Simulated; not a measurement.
# Os2O4, r2SCAN: a self-consistent calculation at fixed positions

Program: an electronic-structure code (development build), plane waves with its own PAW datasets. The cell is a known structure type with other elements put in, at an estimated volume. It was generated, and needn't be a real material.

## Input

Lengths are in Å, energies in eV and positions fractional. Keys for the starting density, mixing and convergence are left out.

```yaml
crystal:
  lattice:
    - [4.62828012, 0.0, 0.0]
    - [0.0, 4.62828012, 0.0]
    - [0.0, 0.0, 3.0424077]
  atoms:
    - { symbol: Os, position: [0.0, 0.0, 0.0], spin: 4.0 }
    - { symbol: Os, position: [0.5, 0.5, 0.5], spin: -4.0 }
    - { symbol: O, position: [0.304, 0.304, 0.0] }
    - { symbol: O, position: [0.696, 0.696, 0.0] }
    - { symbol: O, position: [0.804, 0.196, 0.5] }
    - { symbol: O, position: [0.196, 0.804, 0.5] }
kpoints:
  mp_grid: { grid: [4, 4, 6], shift: [0.0, 0.0, 0.0] }
magnetization:
  spin_polarized: true
scf:
  occupations: { method: gaussian, width: 0.0501 }
hamiltonian:
  pseudopotentials: { kind: paw }
  xc: r2scan
basis:
  ecutwfc: 500
```

## Result

- Free energy: -25065.2317 eV per cell, -4177.5386 eV per atom (its zero depends on the PAW datasets)
- Energy extrapolated to zero smearing: -25065.2296 eV per cell
- Valence electrons: 56
- k-points at the start of the run: 28
- Spin: collinear
- Total spin moment of the cell: about 0.0 μB

Electrons near each atom are the smooth valence density's integral over a sphere (radii in Å: Os 1.40, O 0.95). The spheres may overlap, only waves up to 11 Å⁻¹ are summed, and the values aren't ionic charges. The spin moments are the program's own, from other spheres that don't overlap.

| Atom | Electrons | Spin moment, μB |
|---|---|---|
| Os 1 | 15.41 | 0.58 |
| Os 2 | 15.41 | -0.58 |
| O 3 | 5.82 | -0.03 |
| O 4 | 5.82 | -0.03 |
| O 5 | 5.82 | 0.03 |
| O 6 | 5.82 | 0.03 |

Long-wave Fourier components of the smooth valence density, as its integral over the cell times exp(-iG·r), in electrons:

| h k l | d, Å | Re | Im |
|---|---|---|---|
| 1 1 0 | 3.273 | 21.4 | 0.00 |
| 1 -1 0 | 3.273 | 21.4 | 0.00 |
| 0 1 1 | 2.542 | 9.68 | 0.00 |
| 0 1 -1 | 2.542 | 9.68 | 0.00 |
| 1 0 1 | 2.542 | 9.68 | 0.00 |
| 1 0 -1 | 2.542 | 9.68 | 0.00 |
| 0 2 0 | 2.314 | 2.05 | 0.00 |
| 2 0 0 | 2.314 | 2.05 | 0.00 |
| 1 1 1 | 2.228 | -12.1 | 0.00 |
| 1 1 -1 | 2.228 | -12.1 | 0.00 |
| 1 -1 1 | 2.228 | 12.1 | 0.00 |
| 1 -1 -1 | 2.228 | 12.1 | 0.00 |
| 1 2 0 | 2.070 | 7.60 | 0.00 |
| 1 -2 0 | 2.070 | -7.60 | 0.00 |

This state isn't known to be the ground state.
